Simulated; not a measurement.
# H6Al4Zr3, r2SCAN: a self-consistent calculation at fixed positions

Program: an electronic-structure code (development build), plane waves with its own PAW datasets. The cell is a known structure type with other elements put in, at an estimated volume. It was generated, and needn't be a real material.

## Input

Lengths are in Å, energies in eV and positions fractional. Keys for the starting density, mixing and convergence are left out.

```yaml
crystal:
  lattice:
    - [1.653653, 2.8642, 0.0]
    - [-1.653653, 2.8642, 0.0]
    - [0.0, -1.90947, 16.272693]
  atoms:
    - { symbol: H, position: [0.0, 0.0, 0.0] }
    - { symbol: Al, position: [0.5362, 0.5362, 0.6086] }
    - { symbol: H, position: [0.3871, 0.3871, 0.1613] }
    - { symbol: Zr, position: [0.9173, 0.9173, 0.7519] }
    - { symbol: H, position: [0.2194, 0.2194, 0.6582] }
    - { symbol: Al, position: [0.4474, 0.4474, 0.3422] }
    - { symbol: H, position: [0.6091, 0.6091, 0.8273] }
    - { symbol: H, position: [0.4976, 0.4976, 0.4928] }
    - { symbol: Al, position: [0.0731, 0.0731, 0.2193] }
    - { symbol: H, position: [0.112, 0.112, 0.336] }
    - { symbol: Al, position: [0.1545, 0.1545, 0.4635] }
    - { symbol: Zr, position: [0.3047, 0.3047, 0.9141] }
    - { symbol: Zr, position: [0.6925, 0.6925, 0.0775] }
kpoints:
  mp_grid: { grid: [6, 6, 2], shift: [0.5, 0.5, 0.0] }
magnetization:
  spin_polarized: false
scf:
  occupations: { method: methfessel_paxton, width: 0.0172 }
  lower_state_search: "off"
hamiltonian:
  pseudopotentials: { kind: paw }
  xc: r2scan
basis:
  ecutwfc: 500
```

## Result

- Free energy: -14841.5228 eV per cell, -1141.6556 eV per atom (its zero depends on the PAW datasets)
- Energy extrapolated to zero smearing: -14841.5228 eV per cell
- Valence electrons: 54
- k-points at the start of the run: 24
- Spin: not polarised

Electrons near each atom are the smooth valence density's integral over a sphere (radii in Å: H 0.66, Al 1.40, Zr 1.40). The spheres may overlap, only waves up to 11 Å⁻¹ are summed, and the values aren't ionic charges.

| Atom | Electrons |
|---|---|
| H 1 | 0.65 |
| Al 2 | 2.04 |
| H 3 | 0.63 |
| Zr 4 | 10.03 |
| H 5 | 0.62 |
| Al 6 | 2.24 |
| H 7 | 0.65 |
| H 8 | 0.67 |
| Al 9 | 2.14 |
| H 10 | 0.71 |
| Al 11 | 2.11 |
| Zr 12 | 10.01 |
| Zr 13 | 10.04 |

Long-wave Fourier components of the smooth valence density, as its integral over the cell times exp(-iG·r), in electrons:

| h k l | d, Å | Re | Im |
|---|---|---|---|
| 0 0 1 | 16.273 | 14.4 | 8.15 |
| 0 0 2 | 8.136 | -0.08 | 0.83 |
| 0 0 3 | 5.424 | 0.48 | -7.88 |
| 0 0 4 | 4.068 | 0.11 | -0.75 |
| 0 0 5 | 3.255 | -9.38 | 4.40 |
| 1 1 -1 | 2.859 | 0.42 | -1.14 |
| 0 1 0 | 2.859 | 0.44 | 1.17 |
| 1 0 0 | 2.859 | 0.44 | 1.17 |
| 1 1 0 | 2.845 | -3.87 | 3.23 |
| 0 1 -1 | 2.845 | -3.90 | -3.26 |
| 1 0 -1 | 2.845 | -3.90 | -3.26 |
| 0 1 1 | 2.788 | -1.01 | 4.93 |
| 1 0 1 | 2.788 | -1.01 | 4.93 |
| 1 1 -2 | 2.788 | -1.01 | -4.92 |

This state isn't known to be the ground state.
